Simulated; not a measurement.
# Pd2Eu, r2SCAN +U: a self-consistent calculation at fixed positions

Program: an electronic-structure code (development build), plane waves with its own PAW datasets. The cell is strained, with displaced atoms. It was generated, and needn't be a real material.

## Input

Lengths are in Å, energies in eV and positions fractional. Keys for the starting density, mixing and convergence are left out.

```yaml
crystal:
  lattice:
    - [0.034464, 4.158276, -0.016751]
    - [4.261124, 0.034464, -0.021009]
    - [2.17227, 2.115885, -4.958891]
  atoms:
    - { symbol: Pd, position: [0.716299, 0.210257, 0.519344] }
    - { symbol: Pd, position: [0.262792, 0.723283, 0.525218] }
    - { symbol: Eu, position: [0.987515, 0.960212, 0.030349] }
kpoints:
  mp_grid: { grid: [5, 5, 4], shift: [0.0, 0.0, 0.0] }
magnetization:
  spin_polarized: true
scf:
  occupations: { method: fermi_dirac, width: 0.0511 }
hamiltonian:
  pseudopotentials: { kind: paw }
  xc: r2scan
  hubbard:
    projectors: all-electron-ortho-atomic
    sites: [{ species: Eu, l: f, u_eff: 6.46 }]
basis:
  ecutwfc: 500
```

## Result

- Free energy: -22751.9297 eV per cell, -7583.9766 eV per atom (its zero depends on the PAW datasets)
- Energy extrapolated to zero smearing: -22751.9243 eV per cell
- Valence electrons: 53
- k-points at the start of the run: 51
- Spin: collinear
- Total spin moment of the cell: about 7.2 μB

Electrons near each atom are the smooth valence density's integral over a sphere (radii in Å: Pd 1.40, Eu 1.40). The spheres may overlap, only waves up to 11 Å⁻¹ are summed, and the values aren't ionic charges. The spin moments are the program's own, from other spheres that don't overlap.

| Atom | Electrons | Spin moment, μB |
|---|---|---|
| Pd 1 | 17.12 | -0.04 |
| Pd 2 | 17.12 | -0.04 |
| Eu 3 | 14.81 | 6.98 |

Eigenvalues of the Hubbard occupation matrices (spin up; spin down):

- Eu 3 4f: 1.00 1.00 1.00 1.00 1.00 1.00 1.00; 0.00 0.00 0.00 0.00 0.00 0.00 0.00

Long-wave Fourier components of the smooth valence density, as its integral over the cell times exp(-iG·r), in electrons:

| h k l | d, Å | Re | Im |
|---|---|---|---|
| 0 0 1 | 4.940 | -17.3 | 1.75 |
| 0 1 1 | 3.926 | 10.2 | 0.59 |
| 0 1 0 | 3.898 | 12.5 | 3.16 |
| 1 0 1 | 3.843 | 16.1 | -1.65 |
| 1 0 0 | 3.821 | 7.63 | 0.65 |
| 1 1 1 | 3.000 | -12.9 | -1.71 |
| 1 -1 0 | 2.952 | -13.1 | 1.61 |
| 0 1 2 | 2.618 | 10.2 | -1.24 |
| 0 1 -1 | 2.593 | 7.31 | 3.49 |
| 1 0 2 | 2.591 | 4.54 | -1.76 |
| 1 1 2 | 2.579 | 28.4 | -0.55 |
| 1 0 -1 | 2.572 | 10.7 | 2.78 |
| 1 1 0 | 2.550 | 27.1 | 8.08 |
| 1 -1 -1 | 2.535 | 28.3 | 0.09 |

This state isn't known to be the ground state.
